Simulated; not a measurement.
# Au2O2Cs6, r2SCAN: a self-consistent calculation at fixed positions

Program: an electronic-structure code (development build), plane waves with its own PAW datasets. The cell matches entry 1510109 of the Crystallography Open Database, at 1.006 times its volume per atom.

## Input

Lengths are in Å, energies in eV and positions fractional. Keys for the starting density, mixing and convergence are left out.

```yaml
crystal:
  lattice:
    - [7.845271, 0.0, 0.0]
    - [-3.922636, 6.794205, 0.0]
    - [0.0, 0.0, 7.073769]
  atoms:
    - { symbol: Au, position: [0.6667, 0.3333, 0.25] }
    - { symbol: Au, position: [0.3334, 0.6667, 0.75] }
    - { symbol: O, position: [0.0, 0.0, 0.0] }
    - { symbol: O, position: [0.0, 0.0, 0.5] }
    - { symbol: Cs, position: [0.1598, 0.3196, 0.25] }
    - { symbol: Cs, position: [0.8402, 0.1598, 0.75] }
    - { symbol: Cs, position: [0.6804, 0.8402, 0.25] }
    - { symbol: Cs, position: [0.8402, 0.6804, 0.75] }
    - { symbol: Cs, position: [0.1598, 0.8402, 0.25] }
    - { symbol: Cs, position: [0.3196, 0.1598, 0.75] }
kpoints:
  mp_grid: { grid: [3, 3, 3], shift: [0.0, 0.0, 0.5] }
magnetization:
  spin_polarized: false
scf:
  occupations: { method: fermi_dirac }
  lower_state_search: "off"
hamiltonian:
  pseudopotentials: { kind: paw }
  xc: r2scan
basis:
  ecutwfc: 500
```

## Result

- Free energy: -61583.0248 eV per cell, -6158.3025 eV per atom (its zero depends on the PAW datasets)
- Energy extrapolated to zero smearing: -61583.0247 eV per cell
- Valence electrons: 104
- k-points at the start of the run: 8
- Spin: not polarised

Electrons near each atom are the smooth valence density's integral over a sphere (radii in Å: Au 1.40, O 0.95, Cs 1.40). The spheres may overlap, only waves up to 11 Å⁻¹ are summed, and the values aren't ionic charges.

| Atom | Electrons |
|---|---|
| Au 1 | 17.78 |
| Au 2 | 17.78 |
| O 3 | 5.59 |
| O 4 | 5.59 |
| Cs 5 | 6.71 |
| Cs 6 | 6.71 |
| Cs 7 | 6.71 |
| Cs 8 | 6.71 |
| Cs 9 | 6.71 |
| Cs 10 | 6.71 |

Long-wave Fourier components of the smooth valence density, as its integral over the cell times exp(-iG·r), in electrons:

| h k l | d, Å | Re | Im |
|---|---|---|---|
| 0 1 0 | 6.794 | 3.87 | 0.00 |
| 1 0 0 | 6.794 | 3.86 | 0.01 |
| 1 -1 0 | 6.794 | 3.86 | 0.01 |
| 0 1 1 | 4.900 | -18.5 | 0.00 |
| 0 1 -1 | 4.900 | 18.5 | 0.00 |
| 1 0 1 | 4.900 | 18.5 | -0.01 |
| 1 0 -1 | 4.900 | -18.5 | 0.01 |
| 1 -1 1 | 4.900 | -18.5 | 0.01 |
| 1 -1 -1 | 4.900 | 18.5 | -0.01 |
| 1 1 0 | 3.923 | 30.6 | -0.01 |
| 1 -2 0 | 3.923 | 30.6 | -0.01 |
| 2 -1 0 | 3.923 | 30.6 | -0.02 |
| 0 0 2 | 3.537 | -40.4 | 0.00 |
| 0 2 0 | 3.397 | -14.2 | 0.00 |

This state isn't known to be the ground state.
